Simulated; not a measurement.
# ScRh, r2SCAN: a self-consistent calculation at fixed positions

Program: an electronic-structure code (development build), plane waves with its own PAW datasets. The cell matches entry 2310892 of the Crystallography Open Database, at 1.002 times its volume per atom.

## Input

Lengths are in Å, energies in eV and positions fractional. Keys for the starting density, mixing and convergence are left out.

```yaml
crystal:
  lattice:
    - [3.206131, 0.0, 0.0]
    - [0.0, 3.206131, 0.0]
    - [0.0, 0.0, 3.206131]
  atoms:
    - { symbol: Sc, position: [0.5, 0.5, 0.5] }
    - { symbol: Rh, position: [0.0, 0.0, 0.0] }
kpoints:
  mp_grid: { grid: [6, 6, 6], shift: [0.5, 0.5, 0.5] }
magnetization:
  spin_polarized: false
scf:
  occupations: { method: fermi_dirac }
  lower_state_search: "off"
hamiltonian:
  pseudopotentials: { kind: paw }
  xc: r2scan
basis:
  ecutwfc: 500
```

## Result

- Free energy: -8558.1102 eV per cell, -4279.0551 eV per atom (its zero depends on the PAW datasets)
- Energy extrapolated to zero smearing: -8558.1067 eV per cell
- Valence electrons: 28
- k-points at the start of the run: 10
- Spin: not polarised

Electrons near each atom are the smooth valence density's integral over a sphere (radii in Å: Sc 1.40, Rh 1.40). The spheres may overlap, only waves up to 11 Å⁻¹ are summed, and the values aren't ionic charges.

| Atom | Electrons |
|---|---|
| Sc 1 | 9.70 |
| Rh 2 | 16.35 |

Long-wave Fourier components of the smooth valence density, as its integral over the cell times exp(-iG·r), in electrons:

| h k l | d, Å | Re | Im |
|---|---|---|---|
| 0 0 1 | 3.206 | 4.69 | 0.00 |
| 0 1 0 | 3.206 | 4.69 | 0.00 |
| 1 0 0 | 3.206 | 4.69 | 0.00 |
| 0 1 1 | 2.267 | 12.7 | 0.00 |
| 0 1 -1 | 2.267 | 12.7 | 0.00 |
| 1 0 1 | 2.267 | 12.7 | 0.00 |
| 1 0 -1 | 2.267 | 12.7 | 0.00 |
| 1 1 0 | 2.267 | 12.7 | 0.00 |
| 1 -1 0 | 2.267 | 12.7 | 0.00 |
| 1 1 1 | 1.851 | 2.16 | 0.00 |
| 1 1 -1 | 1.851 | 2.16 | 0.00 |
| 1 -1 1 | 1.851 | 2.16 | 0.00 |
| 1 -1 -1 | 1.851 | 2.16 | 0.00 |
| 0 0 2 | 1.603 | 7.14 | 0.00 |

This state isn't known to be the ground state.
